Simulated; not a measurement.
# LuNaSe2, PBE: a self-consistent calculation at fixed positions

Program: an electronic-structure code (development build), plane waves with its own PAW datasets. The cell is a known structure type with other elements put in, then strained and with its atoms displaced. It was generated, and needn't be a real material.

## Input

Lengths are in Å, energies in eV and positions fractional. Keys for the starting density, mixing and convergence are left out.

```yaml
crystal:
  lattice:
    - [4.026034, 0.020125, 0.021228]
    - [-1.995588, 3.486634, -0.011641]
    - [0.02448, -2.333145, 6.85652]
  atoms:
    - { symbol: Lu, position: [0.443022, 0.032985, 0.509091] }
    - { symbol: Na, position: [0.937794, 0.979152, 0.0581] }
    - { symbol: Se, position: [0.20888, 0.460725, 0.681916] }
    - { symbol: Se, position: [0.765759, 0.539585, 0.294381] }
kpoints:
  mp_grid: { grid: [5, 5, 3], shift: [0.5, 0.5, 0.0] }
magnetization:
  spin_polarized: false
scf:
  occupations: { method: fermi_dirac }
  lower_state_search: "off"
hamiltonian:
  pseudopotentials: { kind: paw }
  xc: pbe
basis:
  ecutwfc: 420
```

## Result

- Free energy: -27162.4915 eV per cell, -6790.6229 eV per atom (its zero depends on the PAW datasets)
- Energy extrapolated to zero smearing: -27162.4915 eV per cell
- Valence electrons: 66
- k-points at the start of the run: 38
- Spin: not polarised

Electrons near each atom are the smooth valence density's integral over a sphere (radii in Å: Lu 1.40, Na 1.40, Se 1.40). The spheres may overlap, only waves up to 11 Å⁻¹ are summed, and the values aren't ionic charges.

| Atom | Electrons |
|---|---|
| Lu 1 | 23.13 |
| Na 2 | 8.28 |
| Se 3 | 15.32 |
| Se 4 | 15.25 |

Long-wave Fourier components of the smooth valence density, as its integral over the cell times exp(-iG·r), in electrons:

| h k l | d, Å | Re | Im |
|---|---|---|---|
| 0 0 1 | 6.856 | -25.3 | -2.43 |
| 1 0 0 | 3.459 | -6.62 | -3.49 |
| 0 1 -1 | 3.447 | -9.64 | 5.92 |
| 0 0 2 | 3.428 | 5.65 | -9.49 |
| 1 -1 0 | 3.420 | -7.15 | -7.95 |
| 0 1 0 | 3.310 | 1.96 | -2.82 |
| 1 0 -1 | 3.308 | -1.38 | 12.0 |
| 1 -1 1 | 3.301 | 0.58 | 4.66 |
| 1 0 1 | 2.908 | 41.0 | 8.02 |
| 0 1 -2 | 2.892 | 40.0 | 0.51 |
| 1 -1 -1 | 2.866 | 38.2 | 13.6 |
| 1 -1 2 | 2.667 | 2.93 | -7.16 |
| 0 1 1 | 2.663 | 2.10 | 3.56 |
| 1 0 -2 | 2.656 | -1.37 | -2.30 |

This state isn't known to be the ground state.
